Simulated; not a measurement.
# Hg4Ti4, r2SCAN: a self-consistent calculation at fixed positions

Program: an electronic-structure code (development build), plane waves with its own PAW datasets. The cell is strained, with displaced atoms. It was generated, and needn't be a real material.

## Input

Lengths are in Å, energies in eV and positions fractional. Keys for the starting density, mixing and convergence are left out.

```yaml
crystal:
  lattice:
    - [6.154902, 2.913779, -0.026442]
    - [-0.003184, 5.833927, 0.083916]
    - [-0.04593, 0.056348, 4.135514]
  atoms:
    - { symbol: Hg, position: [0.977902, 0.018712, 0.039352] }
    - { symbol: Hg, position: [0.980145, 0.505374, 0.947264] }
    - { symbol: Hg, position: [0.544783, 0.229134, 0.970157] }
    - { symbol: Hg, position: [0.488435, 0.743254, 0.95176] }
    - { symbol: Ti, position: [0.268614, 0.111734, 0.535386] }
    - { symbol: Ti, position: [0.252109, 0.628035, 0.493395] }
    - { symbol: Ti, position: [0.781202, 0.34456, 0.521631] }
    - { symbol: Ti, position: [0.767383, 0.873387, 0.511603] }
kpoints:
  mp_grid: { grid: [3, 4, 4], shift: [0.0, 0.5, 0.5] }
magnetization:
  spin_polarized: false
scf:
  occupations: { method: fermi_dirac }
  lower_state_search: "off"
hamiltonian:
  pseudopotentials: { kind: paw }
  xc: r2scan
basis:
  ecutwfc: 500
```

## Result

- Free energy: -65328.0834 eV per cell, -8166.0104 eV per atom (its zero depends on the PAW datasets)
- Energy extrapolated to zero smearing: -65327.9446 eV per cell
- Valence electrons: 128
- k-points at the start of the run: 24
- Spin: not polarised

Electrons near each atom are the smooth valence density's integral over a sphere (radii in Å: Hg 1.40, Ti 1.40). The spheres may overlap, only waves up to 11 Å⁻¹ are summed, and the values aren't ionic charges.

| Atom | Electrons |
|---|---|
| Hg 1 | 18.93 |
| Hg 2 | 18.86 |
| Hg 3 | 18.88 |
| Hg 4 | 18.84 |
| Ti 5 | 10.73 |
| Ti 6 | 10.69 |
| Ti 7 | 10.89 |
| Ti 8 | 10.84 |

Long-wave Fourier components of the smooth valence density, as its integral over the cell times exp(-iG·r), in electrons:

| h k l | d, Å | Re | Im |
|---|---|---|---|
| 1 0 0 | 6.155 | 2.26 | 8.09 |
| 0 1 0 | 5.272 | 3.50 | -1.68 |
| 1 1 0 | 5.269 | 5.24 | -0.62 |
| 0 0 1 | 4.133 | 23.6 | 12.3 |
| 1 0 -1 | 3.467 | -0.67 | 11.8 |
| 1 0 1 | 3.397 | -2.13 | 0.86 |
| 1 -1 0 | 3.357 | -8.54 | 3.23 |
| 2 1 0 | 3.355 | -7.53 | 0.86 |
| 0 1 1 | 3.309 | -0.39 | -7.38 |
| 1 1 1 | 3.277 | 6.83 | -9.14 |
| 1 1 -1 | 3.228 | -0.54 | 6.60 |
| 0 1 -1 | 3.199 | 0.09 | 4.82 |
| 2 0 0 | 3.078 | 19.7 | 8.09 |
| 1 2 0 | 2.916 | 20.8 | 0.54 |

This state isn't known to be the ground state.
